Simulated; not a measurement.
# RbLuO2, a composed functional: a self-consistent calculation at fixed positions

Program: an electronic-structure code (development build), plane waves with its own PAW datasets. The cell is a slab in vacuum. It was generated, and needn't be a real material.

## Input

Lengths are in Å, energies in eV and positions fractional. Keys for the starting density, mixing and convergence are left out.

```yaml
crystal:
  lattice:
    - [3.448175, 0.0, 0.0]
    - [1.743299, -2.97817, 0.0]
    - [0.0, 0.0, 18.775577]
  atoms:
    - { symbol: Rb, position: [0.19085, 0.300378, 0.201267] }
    - { symbol: Lu, position: [0.591289, 0.530048, 0.016906] }
    - { symbol: O, position: [0.887056, 0.899396, 0.092947] }
    - { symbol: O, position: [0.475561, 0.629718, 0.318877] }
kpoints:
  mp_grid: { grid: [6, 6, 1], shift: [0.5, 0.5, 0.0] }
magnetization:
  spin_polarized: false
scf:
  occupations: { method: gaussian, width: 0.2417 }
  lower_state_search: "off"
hamiltonian:
  pseudopotentials: { kind: paw }
  xc: { exchange: r2scan, correlation: pbe }
basis:
  ecutwfc: 500
```

## Result

- Free energy: -19152.6773 eV per cell, -4788.1693 eV per atom (its zero depends on the PAW datasets)
- Energy extrapolated to zero smearing: -19152.5742 eV per cell
- Valence electrons: 46
- k-points at the start of the run: 18
- Spin: not polarised

Electrons near each atom are the smooth valence density's integral over a sphere (radii in Å: Rb 1.40, Lu 1.40, O 0.95). The spheres may overlap, only waves up to 11 Å⁻¹ are summed, and the values aren't ionic charges.

| Atom | Electrons |
|---|---|
| Rb 1 | 7.52 |
| Lu 2 | 22.68 |
| O 3 | 5.62 |
| O 4 | 5.21 |

Long-wave Fourier components of the smooth valence density, as the integral over the cell of the density times exp(-iG·r), in electrons:

| h k l | d, Å | Re | Im |
|---|---|---|---|
| 0 0 1 | 18.776 | 29.5 | -19.7 |
| 0 0 2 | 9.388 | 15.1 | -10.5 |
| 0 0 3 | 6.258 | 19.9 | -6.88 |
| 0 0 4 | 4.694 | 16.3 | -11.9 |
| 0 0 5 | 3.755 | 12.7 | -8.25 |
| 0 0 6 | 3.129 | 14.7 | -10.6 |
| 1 1 0 | 2.993 | 12.6 | -10.2 |
| 0 1 0 | 2.978 | -17.3 | 5.04 |
| 1 0 0 | 2.976 | -13.6 | 7.57 |
| 1 1 1 | 2.955 | 8.83 | -8.00 |
| 1 1 -1 | 2.955 | 11.7 | -5.81 |
| 0 1 1 | 2.941 | -11.6 | 6.49 |
| 0 1 -1 | 2.941 | -13.6 | -0.85 |
| 1 0 1 | 2.939 | -10.6 | 12.7 |

This state isn't known to be the ground state.
